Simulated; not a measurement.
# As2Li2O6, r2SCAN0: a self-consistent calculation at fixed positions

Program: an electronic-structure code (development build), plane waves with its own PAW datasets. The cell matches entry 1529820 of the Crystallography Open Database, at 1.037 times its volume per atom.

## Input

Lengths are in Å, energies in eV and positions fractional. Keys for the starting density, mixing and convergence are left out.

```yaml
crystal:
  lattice:
    - [2.433349, 4.214683, 0.0]
    - [-2.433349, 4.214683, 0.0]
    - [0.0, -2.809789, 4.794496]
  atoms:
    - { symbol: As, position: [0.3386, 0.3386, 0.0158] }
    - { symbol: As, position: [0.6614, 0.6614, 0.9842] }
    - { symbol: Li, position: [0.139, 0.139, 0.417] }
    - { symbol: Li, position: [0.861, 0.861, 0.583] }
    - { symbol: O, position: [0.2987, 0.5477, 0.7821] }
    - { symbol: O, position: [0.9357, 0.2987, 0.7821] }
    - { symbol: O, position: [0.5477, 0.9357, 0.7821] }
    - { symbol: O, position: [0.7013, 0.4523, 0.2179] }
    - { symbol: O, position: [0.0643, 0.7013, 0.2179] }
    - { symbol: O, position: [0.4523, 0.0643, 0.2179] }
kpoints:
  mp_grid: { grid: [3, 3, 2], shift: [0, 0, 0] }
magnetization:
  spin_polarized: false
scf:
  occupations: { method: gaussian, width: 0.0696 }
hamiltonian:
  pseudopotentials: { kind: paw }
  xc: r2scan0
basis:
  ecutwfc: 500
```

## Result

The hybrid ran on the mesh above. Its free energy and density were then corrected to a 5×5×4 mesh, by adding the change that an r2SCAN run showed between the two meshes.

- Free energy: -13548.0617 eV per cell, -1354.8062 eV per atom (its zero depends on the PAW datasets)
- Valence electrons: 72
- k-points at the start of the run: 10
- Spin: not polarised

Electrons near each atom are the smooth valence density's integral over a sphere (radii in Å: As 1.40, Li 1.40, O 0.95). The spheres may overlap, only waves up to 11 Å⁻¹ are summed, and the values aren't ionic charges.

| Atom | Electrons |
|---|---|
| As 1 | 15.97 |
| As 2 | 15.97 |
| Li 3 | 3.06 |
| Li 4 | 3.06 |
| O 5 | 5.83 |
| O 6 | 5.83 |
| O 7 | 5.83 |
| O 8 | 5.83 |
| O 9 | 5.83 |
| O 10 | 5.83 |

Long-wave Fourier components of the smooth valence density, as the integral over the cell of the density times exp(-iG·r), in electrons:

| h k l | d, Å | Re | Im |
|---|---|---|---|
| 0 0 1 | 4.795 | 26.7 | 0.00 |
| 0 1 0 | 4.045 | -12.7 | 0.00 |
| 1 0 0 | 4.045 | -12.7 | 0.00 |
| 1 1 -1 | 4.045 | -12.7 | 0.00 |
| 0 1 -1 | 3.636 | -13.5 | 0.00 |
| 1 0 -1 | 3.636 | -13.5 | 0.00 |
| 1 1 0 | 3.636 | -13.5 | 0.00 |
| 0 1 1 | 2.736 | -12.9 | 0.00 |
| 1 0 1 | 2.736 | -12.9 | 0.00 |
| 1 1 -2 | 2.736 | -12.9 | 0.00 |
| 1 -1 0 | 2.433 | 9.40 | 0.00 |
| 1 2 -1 | 2.433 | 9.40 | 0.00 |
| 2 1 -1 | 2.433 | 9.40 | 0.00 |
| 0 0 2 | 2.397 | -2.63 | 0.00 |

This state isn't known to be the ground state.
